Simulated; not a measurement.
# Sr2MgO6Si2, a composed functional: a self-consistent calculation at fixed positions

Program: an electronic-structure code (development build), plane waves with its own PAW datasets. The cell is a known structure type with other elements put in, then strained and with its atoms displaced. It was generated, and needn't be a real material.

## Input

Lengths are in Å, energies in eV and positions fractional. Keys for the starting density, mixing and convergence are left out.

```yaml
crystal:
  lattice:
    - [-0.074814, 5.433181, 0.002471]
    - [4.701564, -2.782195, 0.032227]
    - [2.981792, -0.045063, -5.373862]
  atoms:
    - { symbol: Sr, position: [0.287602, 0.593769, 0.215946] }
    - { symbol: Sr, position: [0.667414, 0.38471, 0.862104] }
    - { symbol: Mg, position: [0.52709, 0.989779, 0.531798] }
    - { symbol: O, position: [0.734393, 0.92963, 0.797823] }
    - { symbol: O, position: [0.783038, 0.059263, 0.240948] }
    - { symbol: O, position: [0.223129, 0.045989, 0.234448] }
    - { symbol: O, position: [0.206019, 0.928711, 0.805879] }
    - { symbol: O, position: [0.193144, 0.44386, 0.685632] }
    - { symbol: O, position: [0.75505, 0.562282, 0.352649] }
    - { symbol: Si, position: [0.079209, 0.140381, 0.730556] }
    - { symbol: Si, position: [0.898688, 0.88858, 0.255089] }
kpoints:
  mp_grid: { grid: [4, 5, 4], shift: [0.0, 0.0, 0.0] }
magnetization:
  spin_polarized: false
scf:
  occupations: { method: fermi_dirac, width: 0.0359 }
  lower_state_search: "off"
hamiltonian:
  pseudopotentials: { kind: paw }
  xc:
    exchange: { pbe: { weight: 1.0, kappa: 0.809, mu: 0.2779 } }
    correlation: pbe
basis:
  ecutwfc: 420
```

## Result

- Free energy: -13810.5631 eV per cell, -1255.5057 eV per atom (its zero depends on the PAW datasets)
- Energy extrapolated to zero smearing: -13810.5589 eV per cell
- Valence electrons: 74
- k-points at the start of the run: 42
- Spin: not polarised

Electrons near each atom are the smooth valence density's integral over a sphere (radii in Å: Sr 1.40, Mg 1.40, O 0.95, Si 1.40). The spheres may overlap, only waves up to 11 Å⁻¹ are summed, and the values aren't ionic charges.

| Atom | Electrons |
|---|---|
| Sr 1 | 8.17 |
| Sr 2 | 8.08 |
| Mg 3 | 9.27 |
| O 4 | 5.92 |
| O 5 | 6.12 |
| O 6 | 5.94 |
| O 7 | 5.89 |
| O 8 | 6.08 |
| O 9 | 6.06 |
| Si 10 | 8.96 |
| Si 11 | 10.29 |

Long-wave Fourier components of the smooth valence density, as its integral over the cell times exp(-iG·r), in electrons:

| h k l | d, Å | Re | Im |
|---|---|---|---|
| 0 0 1 | 5.395 | -3.63 | 0.20 |
| 1 -1 0 | 4.577 | -3.08 | 2.97 |
| 1 0 0 | 4.477 | -4.22 | 1.26 |
| 0 1 1 | 4.442 | 1.60 | -0.17 |
| 0 1 0 | 4.094 | 10.5 | 0.82 |
| 1 -1 -1 | 4.071 | 4.16 | -1.58 |
| 1 0 1 | 3.995 | 4.74 | -2.48 |
| 1 -1 1 | 3.103 | 4.86 | -6.02 |
| 1 0 -1 | 3.074 | 3.86 | 0.83 |
| 0 1 2 | 3.010 | -3.23 | -3.16 |
| 1 -2 -1 | 2.730 | 10.5 | -0.24 |
| 2 -1 0 | 2.716 | 7.58 | 0.57 |
| 0 1 -1 | 2.698 | -4.03 | -1.80 |
| 0 0 2 | 2.698 | -18.7 | 4.36 |

This state isn't known to be the ground state.
